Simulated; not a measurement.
# Nb5Pd4P4, PBE: a self-consistent calculation at fixed positions

Program: an electronic-structure code (development build), plane waves with its own PAW datasets. The cell is strained, with displaced atoms. It was generated, and needn't be a real material.

## Input

Lengths are in Å, energies in eV and positions fractional. Keys for the starting density, mixing and convergence are left out.

```yaml
crystal:
  lattice:
    - [-0.001652, -0.006566, 3.674635]
    - [5.215251, -5.195979, 1.844279]
    - [5.199482, 5.178559, -1.848959]
  atoms:
    - { symbol: Nb, position: [0.980397, 0.999131, 0.008838] }
    - { symbol: Nb, position: [0.392355, 0.896619, 0.687654] }
    - { symbol: Nb, position: [0.215349, 0.305057, 0.923247] }
    - { symbol: Nb, position: [0.557447, 0.088569, 0.324657] }
    - { symbol: Nb, position: [0.694011, 0.708352, 0.073434] }
    - { symbol: Pd, position: [0.097725, 0.284574, 0.535506] }
    - { symbol: Pd, position: [0.443525, 0.475729, 0.308385] }
    - { symbol: Pd, position: [0.862793, 0.732729, 0.514044] }
    - { symbol: Pd, position: [0.569778, 0.538854, 0.705925] }
    - { symbol: P, position: [0.245167, 0.826086, 0.298278] }
    - { symbol: P, position: [0.079395, 0.694278, 0.844851] }
    - { symbol: P, position: [0.765787, 0.1846, 0.709087] }
    - { symbol: P, position: [0.959915, 0.279282, 0.205739] }
kpoints:
  mp_grid: { grid: [5, 3, 3], shift: [0.0, 0.0, 0.0] }
magnetization:
  spin_polarized: false
scf:
  occupations: { method: fermi_dirac }
  lower_state_search: "off"
hamiltonian:
  pseudopotentials: { kind: paw }
  xc: pbe
basis:
  ecutwfc: 420
```

## Result

- Free energy: -53682.9679 eV per cell, -4129.4591 eV per atom (its zero depends on the PAW datasets)
- Energy extrapolated to zero smearing: -53682.8600 eV per cell
- Valence electrons: 157
- k-points at the start of the run: 23
- Spin: not polarised

Electrons near each atom are the smooth valence density's integral over a sphere (radii in Å: Nb 1.40, Pd 1.40, P 1.39). The spheres may overlap, only waves up to 11 Å⁻¹ are summed, and the values aren't ionic charges.

| Atom | Electrons |
|---|---|
| Nb 1 | 11.66 |
| Nb 2 | 11.47 |
| Nb 3 | 11.41 |
| Nb 4 | 11.54 |
| Nb 5 | 11.47 |
| Pd 6 | 17.71 |
| Pd 7 | 17.46 |
| Pd 8 | 17.71 |
| Pd 9 | 17.66 |
| P 10 | 5.06 |
| P 11 | 5.31 |
| P 12 | 5.20 |
| P 13 | 5.25 |

Long-wave Fourier components of the smooth valence density, as its integral over the cell times exp(-iG·r), in electrons:

| h k l | d, Å | Re | Im |
|---|---|---|---|
| 0 1 0 | 7.360 | -13.0 | 2.71 |
| 0 0 1 | 7.335 | -19.7 | 5.03 |
| 0 1 1 | 5.207 | 5.15 | -2.33 |
| 0 1 -1 | 5.184 | 16.0 | 3.35 |
| 0 2 0 | 3.680 | -7.43 | 1.76 |
| 0 0 2 | 3.668 | 3.80 | -4.85 |
| 1 1 -1 | 3.467 | -9.17 | 2.19 |
| 1 0 -1 | 3.466 | 0.98 | -6.67 |
| 1 1 0 | 3.464 | -7.18 | -7.59 |
| 1 0 0 | 3.460 | -6.87 | 1.33 |
| 0 2 1 | 3.295 | 6.19 | -6.77 |
| 0 1 2 | 3.289 | 24.3 | -0.42 |
| 0 2 -1 | 3.283 | 12.7 | 3.50 |
| 0 1 -2 | 3.277 | -1.04 | 2.13 |

This state isn't known to be the ground state.
